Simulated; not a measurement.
# Nd6Ga6, PBE: a self-consistent calculation at fixed positions

Program: an electronic-structure code (development build), plane waves with its own PAW datasets. The cell matches entry 2300740 of the Crystallography Open Database, at 0.985 times its volume per atom.

## Input

Lengths are in Å, energies in eV and positions fractional. Keys for the starting density, mixing and convergence are left out.

```yaml
crystal:
  lattice:
    - [6.133968, 6.100145, 0.0]
    - [6.133968, -6.100145, 0.0]
    - [0.0, 0.0, -4.156495]
  atoms:
    - { symbol: Nd, position: [0.68362, 0.97786, 0.75] }
    - { symbol: Nd, position: [0.31638, 0.02214, 0.25] }
    - { symbol: Nd, position: [0.97786, 0.68362, 0.25] }
    - { symbol: Nd, position: [0.02214, 0.31638, 0.75] }
    - { symbol: Nd, position: [0.33632, 0.66368, 0.75] }
    - { symbol: Nd, position: [0.66368, 0.33632, 0.25] }
    - { symbol: Ga, position: [0.05919, 0.94081, 0.75] }
    - { symbol: Ga, position: [0.94081, 0.05919, 0.25] }
    - { symbol: Ga, position: [0.40512, 0.28838, 0.75] }
    - { symbol: Ga, position: [0.59488, 0.71162, 0.25] }
    - { symbol: Ga, position: [0.28838, 0.40512, 0.25] }
    - { symbol: Ga, position: [0.71162, 0.59488, 0.75] }
kpoints:
  mp_grid: { grid: [2, 2, 4], shift: [0.0, 0.0, 0.0] }
magnetization:
  spin_polarized: false
scf:
  occupations: { method: fermi_dirac }
  lower_state_search: "off"
hamiltonian:
  pseudopotentials: { kind: paw }
  xc: pbe
basis:
  ecutwfc: 420
```

## Result

- Free energy: -66680.2253 eV per cell, -5556.6854 eV per atom (its zero depends on the PAW datasets)
- Energy extrapolated to zero smearing: -66678.3880 eV per cell
- Valence electrons: 162
- k-points at the start of the run: 9
- Spin: not polarised

Electrons near each atom are the smooth valence density's integral over a sphere (radii in Å: Nd 1.40, Ga 1.40). The spheres may overlap, only waves up to 11 Å⁻¹ are summed, and the values aren't ionic charges.

| Atom | Electrons |
|---|---|
| Nd 1 | 11.51 |
| Nd 2 | 11.51 |
| Nd 3 | 11.51 |
| Nd 4 | 11.51 |
| Nd 5 | 11.56 |
| Nd 6 | 11.56 |
| Ga 7 | 12.18 |
| Ga 8 | 12.18 |
| Ga 9 | 12.14 |
| Ga 10 | 12.14 |
| Ga 11 | 12.14 |
| Ga 12 | 12.14 |

Long-wave Fourier components of the smooth valence density, as its integral over the cell times exp(-iG·r), in electrons:

| h k l | d, Å | Re | Im |
|---|---|---|---|
| 0 1 0 | 8.651 | -1.59 | 0.00 |
| 1 0 0 | 8.651 | -1.59 | 0.00 |
| 1 1 0 | 6.134 | 5.97 | 0.00 |
| 1 -1 0 | 6.100 | 29.4 | 0.00 |
| 0 2 0 | 4.325 | 1.38 | 0.00 |
| 2 0 0 | 4.325 | 1.38 | 0.00 |
| 1 2 0 | 3.877 | 26.9 | 0.00 |
| 2 1 0 | 3.877 | 26.9 | 0.00 |
| 0 1 1 | 3.747 | -0.42 | 0.00 |
| 0 1 -1 | 3.747 | 0.42 | 0.00 |
| 1 0 1 | 3.747 | 0.42 | 0.00 |
| 1 0 -1 | 3.747 | -0.42 | 0.00 |
| 1 -1 1 | 3.435 | -3.13 | 0.00 |
| 1 -1 -1 | 3.435 | 3.13 | 0.00 |

This state isn't known to be the ground state.
